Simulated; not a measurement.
# Si2P2Ag2, r2SCAN: a self-consistent calculation at fixed positions

Program: an electronic-structure code (development build), plane waves with its own PAW datasets. The cell is a known structure type with other elements put in, at an estimated volume. It was generated, and needn't be a real material.

## Input

Lengths are in Å, energies in eV and positions fractional. Keys for the starting density, mixing and convergence are left out.

```yaml
crystal:
  lattice:
    - [1.996444, 3.457942, 0.0]
    - [-1.996444, 3.457942, 0.0]
    - [0.0, 0.0, 7.840127]
  atoms:
    - { symbol: Si, position: [0.0, 0.0, 0.0] }
    - { symbol: Si, position: [0.0, 0.0, 0.5] }
    - { symbol: P, position: [0.3333, 0.3334, 0.25] }
    - { symbol: P, position: [0.6666, 0.6667, 0.75] }
    - { symbol: Ag, position: [0.3333, 0.3334, 0.75] }
    - { symbol: Ag, position: [0.6666, 0.6667, 0.25] }
kpoints:
  mp_grid: { grid: [5, 5, 3], shift: [0.0, 0.0, 0.0] }
magnetization:
  spin_polarized: false
scf:
  occupations: { method: gaussian, width: 0.0453 }
  lower_state_search: "off"
hamiltonian:
  pseudopotentials: { kind: paw }
  xc: r2scan
basis:
  ecutwfc: 500
```

## Result

- Free energy: -17999.4856 eV per cell, -2999.9143 eV per atom (its zero depends on the PAW datasets)
- Energy extrapolated to zero smearing: -17999.4839 eV per cell
- Valence electrons: 56
- k-points at the start of the run: 18
- Spin: not polarised

Electrons near each atom are the smooth valence density's integral over a sphere (radii in Å: Si 1.40, P 1.39, Ag 1.40). The spheres may overlap, only waves up to 11 Å⁻¹ are summed, and the values aren't ionic charges.

| Atom | Electrons |
|---|---|
| Si 1 | 2.76 |
| Si 2 | 2.76 |
| P 3 | 4.79 |
| P 4 | 4.79 |
| Ag 5 | 18.49 |
| Ag 6 | 18.49 |

Long-wave Fourier components of the smooth valence density, as its integral over the cell times exp(-iG·r), in electrons:

| h k l | d, Å | Re | Im |
|---|---|---|---|
| 0 0 2 | 3.920 | -31.3 | 0.00 |
| 0 1 0 | 3.458 | -13.4 | 0.01 |
| 1 0 0 | 3.458 | -13.4 | -0.01 |
| 1 1 0 | 3.458 | -13.4 | 0.00 |
| 0 1 1 | 3.164 | 19.2 | -0.01 |
| 0 1 -1 | 3.164 | -19.2 | 0.01 |
| 1 0 1 | 3.164 | 19.2 | 0.01 |
| 1 0 -1 | 3.164 | -19.2 | -0.01 |
| 1 1 1 | 3.164 | -19.2 | 0.00 |
| 1 1 -1 | 3.164 | 19.2 | 0.00 |
| 0 1 2 | 2.593 | 13.5 | 0.00 |
| 0 1 -2 | 2.593 | 13.5 | 0.00 |
| 1 0 2 | 2.593 | 13.5 | 0.00 |
| 1 0 -2 | 2.593 | 13.5 | 0.00 |

This state isn't known to be the ground state.
